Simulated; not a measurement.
# Tb2Ni2Sb4, PBE: a self-consistent calculation at fixed positions

Program: an electronic-structure code (development build), plane waves with its own PAW datasets. The cell is a known structure type with other elements put in, at an estimated volume. It was generated, and needn't be a real material.

## Input

Lengths are in Å, energies in eV and positions fractional. Keys for the starting density, mixing and convergence are left out.

```yaml
crystal:
  lattice:
    - [4.19804366, 0.0, 0.0]
    - [0.0, 4.19804366, 0.0]
    - [0.0, 0.0, 9.75259084]
  atoms:
    - { symbol: Tb, position: [0.25, 0.25, 0.7448] }
    - { symbol: Tb, position: [0.75, 0.75, 0.2552] }
    - { symbol: Ni, position: [0.75, 0.25, 0.0] }
    - { symbol: Ni, position: [0.25, 0.75, 0.0] }
    - { symbol: Sb, position: [0.75, 0.25, 0.5] }
    - { symbol: Sb, position: [0.25, 0.75, 0.5] }
    - { symbol: Sb, position: [0.25, 0.25, 0.1645] }
    - { symbol: Sb, position: [0.75, 0.75, 0.8355] }
kpoints:
  mp_grid: { grid: [4, 4, 2], shift: [0.5, 0.5, 0.0] }
magnetization:
  spin_polarized: true
scf:
  occupations: { method: fermi_dirac }
hamiltonian:
  pseudopotentials: { kind: paw }
  xc: pbe
basis:
  ecutwfc: 420
```

## Result

- Free energy: -57510.0723 eV per cell, -7188.7590 eV per atom (its zero depends on the PAW datasets)
- Energy extrapolated to zero smearing: -57509.8345 eV per cell
- Valence electrons: 134
- k-points at the start of the run: 6
- Spin: collinear
- Total spin moment of the cell: about 11.7 μB

Electrons near each atom are the smooth valence density's integral over a sphere (radii in Å: Tb 1.40, Ni 1.38, Sb 1.40). The spheres may overlap, only waves up to 11 Å⁻¹ are summed, and the values aren't ionic charges. The spin moments are the program's own, from other spheres that don't overlap.

| Atom | Electrons | Spin moment, μB |
|---|---|---|
| Tb 1 | 16.81 | 5.84 |
| Tb 2 | 16.81 | 5.84 |
| Ni 3 | 17.57 | 0.04 |
| Ni 4 | 17.57 | 0.04 |
| Sb 5 | 13.24 | -0.03 |
| Sb 6 | 13.24 | -0.03 |
| Sb 7 | 13.33 | -0.02 |
| Sb 8 | 13.33 | -0.02 |

Long-wave Fourier components of the smooth valence density, as its integral over the cell times exp(-iG·r), in electrons:

| h k l | d, Å | Re | Im |
|---|---|---|---|
| 0 0 1 | 9.753 | 20.0 | 0.00 |
| 0 0 2 | 4.876 | 14.2 | 0.00 |
| 0 1 1 | 3.856 | 8.93 | 0.00 |
| 0 1 -1 | 3.856 | -8.93 | 0.00 |
| 1 0 1 | 3.856 | 8.93 | 0.00 |
| 1 0 -1 | 3.856 | -8.93 | 0.00 |
| 0 0 3 | 3.251 | -7.06 | 0.00 |
| 0 1 2 | 3.182 | -17.9 | 0.00 |
| 0 1 -2 | 3.182 | 17.9 | 0.00 |
| 1 0 2 | 3.182 | -17.9 | 0.00 |
| 1 0 -2 | 3.182 | 17.9 | 0.00 |
| 1 1 0 | 2.969 | 4.38 | 0.00 |
| 1 -1 0 | 2.969 | -4.38 | 0.00 |
| 1 1 1 | 2.840 | 1.61 | 0.00 |

This state isn't known to be the ground state. An open f shell has many self-consistent states, and a run often ends in a higher one.
